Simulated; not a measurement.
# O4Cl4Ti4, a composed functional: a self-consistent calculation at fixed positions

Program: an electronic-structure code (development build), plane waves with its own PAW datasets. The cell is a slab in vacuum. It was generated, and needn't be a real material.

## Input

Lengths are in Å, energies in eV and positions fractional. Keys for the starting density, mixing and convergence are left out.

```yaml
crystal:
  lattice:
    - [7.961736, 0.0, 0.0]
    - [-0.040985, 3.388041, 0.0]
    - [0.0, 0.0, 22.68477635]
  atoms:
    - { symbol: O, position: [0.942089, 0.262436, 0.45871898] }
    - { symbol: O, position: [0.935637, 0.293595, 0.62529225] }
    - { symbol: O, position: [0.057163, 0.742507, 0.37578278] }
    - { symbol: O, position: [0.047447, 0.776504, 0.54292085] }
    - { symbol: Cl, position: [0.669439, 0.753488, 0.37470063] }
    - { symbol: Cl, position: [0.659796, 0.787019, 0.54206178] }
    - { symbol: Cl, position: [0.323942, 0.258946, 0.45790342] }
    - { symbol: Cl, position: [0.329135, 0.284921, 0.62518388] }
    - { symbol: Ti, position: [0.881838, 0.263017, 0.37586188] }
    - { symbol: Ti, position: [0.872594, 0.275731, 0.54432258] }
    - { symbol: Ti, position: [0.11498, 0.779476, 0.459124] }
    - { symbol: Ti, position: [0.105931, 0.789746, 0.62529937] }
kpoints:
  mp_grid: { grid: [3, 5, 1], shift: [0.0, 0.5, 0.0] }
magnetization:
  spin_polarized: false
scf:
  occupations: { method: fermi_dirac }
  lower_state_search: "off"
hamiltonian:
  pseudopotentials: { kind: paw }
  xc: { exchange: { pbe: 0.41, slater: 0.59 }, correlation: pbesol }
efield:
  axis: 3
  dipole_correction: true
basis:
  ecutwfc: 420
```

## Result

- Free energy: -16287.6620 eV per cell, -1357.3052 eV per atom (its zero depends on the PAW datasets)
- Energy extrapolated to zero smearing: -16287.4189 eV per cell
- Valence electrons: 100
- k-points at the start of the run: 8
- Spin: not polarised

Electrons near each atom are the smooth valence density's integral over a sphere (radii in Å: O 0.95, Cl 1.28, Ti 1.40). The spheres may overlap, only waves up to 11 Å⁻¹ are summed, and the values aren't ionic charges.

| Atom | Electrons |
|---|---|
| O 1 | 5.70 |
| O 2 | 5.61 |
| O 3 | 5.58 |
| O 4 | 5.71 |
| Cl 5 | 6.23 |
| Cl 6 | 6.23 |
| Cl 7 | 6.24 |
| Cl 8 | 6.20 |
| Ti 9 | 11.09 |
| Ti 10 | 11.37 |
| Ti 11 | 11.39 |
| Ti 12 | 11.07 |

Long-wave Fourier components of the smooth valence density, as its integral over the cell times exp(-iG·r), in electrons:

| h k l | d, Å | Re | Im |
|---|---|---|---|
| 0 0 1 | 22.685 | -82.8 | 0.39 |
| 0 0 2 | 11.342 | 41.5 | -0.53 |
| 1 0 0 | 7.961 | 41.5 | 1.49 |
| 0 0 3 | 7.562 | 0.39 | 0.37 |
| 1 0 1 | 7.512 | -25.9 | -0.86 |
| 1 0 -1 | 7.512 | -43.0 | -1.54 |
| 1 0 2 | 6.516 | 8.38 | 0.16 |
| 1 0 -2 | 6.516 | 26.3 | 0.81 |
| 0 0 4 | 5.671 | -22.2 | -0.10 |
| 1 0 3 | 5.483 | -0.46 | 0.21 |
| 1 0 -3 | 5.483 | 1.53 | 0.42 |
| 1 0 4 | 4.619 | 5.55 | -0.17 |
| 1 0 -4 | 4.619 | -26.2 | -1.56 |
| 0 0 5 | 4.537 | 18.8 | -0.06 |

This state isn't known to be the ground state.
